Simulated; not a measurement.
# Ge3SnSe4, r2SCAN: a self-consistent calculation at fixed positions

Program: an electronic-structure code (development build), plane waves with its own PAW datasets. The cell is a crystal's, with a point defect. It was generated, and needn't be a real material.

## Input

Lengths are in Å, energies in eV and positions fractional. Keys for the starting density, mixing and convergence are left out.

```yaml
crystal:
  lattice:
    - [-2.749142, -0.054778, 2.878334]
    - [2.759893, -5.754446, 2.998641]
    - [2.699665, 5.584662, 2.719302]
  atoms:
    - { symbol: Ge, position: [0.975984, 0.994908, 0.009904] }
    - { symbol: Ge, position: [0.972567, 0.507887, 0.52619] }
    - { symbol: Ge, position: [0.492274, 0.006731, 0.500534] }
    - { symbol: Sn, position: [0.530102, 0.508558, 0.996748] }
    - { symbol: Se, position: [0.021525, 0.262009, 0.759978] }
    - { symbol: Se, position: [0.991646, 0.737676, 0.253259] }
    - { symbol: Se, position: [0.486351, 0.239808, 0.217931] }
    - { symbol: Se, position: [0.448535, 0.767849, 0.749658] }
kpoints:
  mp_grid: { grid: [5, 3, 3], shift: [0.0, 0.5, 0.5] }
magnetization:
  spin_polarized: false
scf:
  occupations: { method: methfessel_paxton, width: 0.1423 }
  lower_state_search: "off"
hamiltonian:
  pseudopotentials: { kind: paw }
  xc: r2scan
total_charge: -2
basis:
  ecutwfc: 500
```

## Result

- Free energy: -40838.6922 eV per cell, -5104.8365 eV per atom (its zero depends on the PAW datasets)
- Energy extrapolated to zero smearing: -40838.6917 eV per cell
- Valence electrons: 122
- k-points at the start of the run: 23
- Spin: not polarised

Electrons near each atom are the smooth valence density's integral over a sphere (radii in Å: Ge 1.40, Sn 1.40, Se 1.40). The spheres may overlap, only waves up to 11 Å⁻¹ are summed, and the values aren't ionic charges.

| Atom | Electrons |
|---|---|
| Ge 1 | 12.83 |
| Ge 2 | 12.73 |
| Ge 3 | 12.71 |
| Sn 4 | 12.36 |
| Se 5 | 15.20 |
| Se 6 | 15.15 |
| Se 7 | 15.14 |
| Se 8 | 15.15 |

Long-wave Fourier components of the smooth valence density, as its integral over the cell times exp(-iG·r), in electrons:

| h k l | d, Å | Re | Im |
|---|---|---|---|
| 0 1 0 | 6.606 | 0.89 | 1.07 |
| 0 0 1 | 6.353 | 3.07 | 1.82 |
| 0 1 -1 | 5.664 | 0.44 | -0.86 |
| 1 0 0 | 3.975 | 1.59 | -1.26 |
| 0 1 1 | 3.946 | 1.27 | -4.76 |
| 1 1 0 | 3.489 | -4.93 | -1.32 |
| 0 2 -1 | 3.463 | 3.50 | 0.15 |
| 1 0 1 | 3.403 | 4.49 | 2.69 |
| 0 1 -2 | 3.352 | 4.95 | -1.24 |
| 1 0 -1 | 3.337 | -4.81 | 0.61 |
| 1 -1 0 | 3.329 | -5.44 | -4.23 |
| 0 2 0 | 3.303 | -6.48 | -1.10 |
| 1 1 -1 | 3.294 | -7.50 | 1.31 |
| 1 -1 1 | 3.215 | -5.60 | -4.38 |

This state isn't known to be the ground state.
